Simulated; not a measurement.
# HV2, revPBE: a self-consistent calculation at fixed positions

Program: an electronic-structure code (development build), plane waves with its own PAW datasets. The cell is a known structure type with other elements put in, then strained and with its atoms displaced. It was generated, and needn't be a real material.

## Input

Lengths are in Å, energies in eV and positions fractional. Keys for the starting density, mixing and convergence are left out.

```yaml
crystal:
  lattice:
    - [-1.986396, 2.163528, 0.016189]
    - [1.963827, 0.00984, 4.07217]
    - [1.980523, 2.158086, -0.002964]
  atoms:
    - { symbol: H, position: [0.034793, 0.972563, 0.05932] }
    - { symbol: V, position: [0.323883, 0.674721, 0.698005] }
    - { symbol: V, position: [0.678995, 0.370821, 0.310671] }
kpoints:
  mp_grid: { grid: [6, 5, 6], shift: [0.5, 0.5, 0.5] }
magnetization:
  spin_polarized: false
scf:
  occupations: { method: fermi_dirac }
  lower_state_search: "off"
hamiltonian:
  pseudopotentials: { kind: paw }
  xc: revpbe
basis:
  ecutwfc: 420
```

## Result

- Free energy: -5845.1021 eV per cell, -1948.3674 eV per atom (its zero depends on the PAW datasets)
- Energy extrapolated to zero smearing: -5845.0426 eV per cell
- Valence electrons: 27
- k-points at the start of the run: 90
- Spin: not polarised

Electrons near each atom are the smooth valence density's integral over a sphere (radii in Å: H 0.66, V 1.40). The spheres may overlap, only waves up to 11 Å⁻¹ are summed, and the values aren't ionic charges.

| Atom | Electrons |
|---|---|
| H 1 | 0.54 |
| V 2 | 12.53 |
| V 3 | 12.49 |

Long-wave Fourier components of the smooth valence density, as its integral over the cell times exp(-iG·r), in electrons:

| h k l | d, Å | Re | Im |
|---|---|---|---|
| 0 1 0 | 4.082 | -10.9 | 1.82 |
| 1 0 0 | 2.764 | -6.24 | -0.09 |
| 0 0 1 | 2.751 | -4.76 | -0.06 |
| 0 1 1 | 2.745 | -8.06 | 1.36 |
| 1 -1 0 | 2.745 | -6.79 | -1.22 |
| 1 0 1 | 2.161 | 12.8 | -0.69 |
| 0 2 0 | 2.041 | -3.19 | 1.21 |
| 1 1 0 | 2.004 | 11.6 | -1.75 |
| 0 1 -1 | 1.993 | 11.2 | -1.06 |
| 0 2 1 | 1.987 | 11.3 | -3.54 |
| 1 -1 -1 | 1.983 | 11.3 | 1.77 |
| 1 -2 0 | 1.982 | 11.1 | 2.87 |
| 1 1 1 | 1.915 | -4.91 | 0.80 |
| 1 -1 1 | 1.905 | -6.76 | -1.00 |

This state isn't known to be the ground state.
